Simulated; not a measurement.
# V2F4, PBE: a self-consistent calculation at fixed positions

Program: an electronic-structure code (development build), plane waves with its own PAW datasets. The cell is a known structure type with other elements put in, at an estimated volume. It was generated, and needn't be a real material.

## Input

Lengths are in Å, energies in eV and positions fractional. Keys for the starting density, mixing and convergence are left out.

```yaml
crystal:
  lattice:
    - [5.02233859, 0.0, 0.0]
    - [0.0, 5.02233859, 0.0]
    - [0.0, 0.0, 3.30144269]
  atoms:
    - { symbol: V, position: [0.0, 0.0, 0.0], spin: 3.0 }
    - { symbol: V, position: [0.5, 0.5, 0.5], spin: 3.0 }
    - { symbol: F, position: [0.304, 0.304, 0.0] }
    - { symbol: F, position: [0.696, 0.696, 0.0] }
    - { symbol: F, position: [0.804, 0.196, 0.5] }
    - { symbol: F, position: [0.196, 0.804, 0.5] }
kpoints:
  mp_grid: { grid: [4, 4, 5], shift: [0.0, 0.0, 0.5] }
magnetization:
  spin_polarized: true
scf:
  occupations: { method: fermi_dirac }
hamiltonian:
  pseudopotentials: { kind: paw }
  xc: pbe
basis:
  ecutwfc: 420
```

## Result

- Free energy: -9061.7161 eV per cell, -1510.2860 eV per atom (its zero depends on the PAW datasets)
- Energy extrapolated to zero smearing: -9061.7142 eV per cell
- Valence electrons: 54
- k-points at the start of the run: 18
- Spin: collinear
- Total spin moment of the cell: about 6.0 μB

Electrons near each atom are the smooth valence density's integral over a sphere (radii in Å: V 1.40, F 0.96). The spheres may overlap, only waves up to 11 Å⁻¹ are summed, and the values aren't ionic charges. The spin moments are the program's own, from other spheres that don't overlap.

| Atom | Electrons | Spin moment, μB |
|---|---|---|
| V 1 | 11.95 | 2.32 |
| V 2 | 11.95 | 2.32 |
| F 3 | 6.71 | 0.02 |
| F 4 | 6.71 | 0.02 |
| F 5 | 6.71 | 0.02 |
| F 6 | 6.71 | 0.02 |

Long-wave Fourier components of the smooth valence density, as its integral over the cell times exp(-iG·r), in electrons:

| h k l | d, Å | Re | Im |
|---|---|---|---|
| 1 1 0 | 3.551 | 21.0 | 0.00 |
| 1 -1 0 | 3.551 | 21.0 | 0.00 |
| 0 1 1 | 2.759 | 8.84 | 0.00 |
| 0 1 -1 | 2.759 | 8.84 | 0.00 |
| 1 0 1 | 2.759 | 8.84 | 0.00 |
| 1 0 -1 | 2.759 | 8.84 | 0.00 |
| 0 2 0 | 2.511 | -0.52 | 0.00 |
| 2 0 0 | 2.511 | -0.52 | 0.00 |
| 1 1 1 | 2.418 | -16.9 | 0.00 |
| 1 1 -1 | 2.418 | -16.9 | 0.00 |
| 1 -1 1 | 2.418 | 16.9 | 0.00 |
| 1 -1 -1 | 2.418 | 16.9 | 0.00 |
| 1 2 0 | 2.246 | 10.6 | 0.00 |
| 1 -2 0 | 2.246 | -10.6 | 0.00 |

This state isn't known to be the ground state.
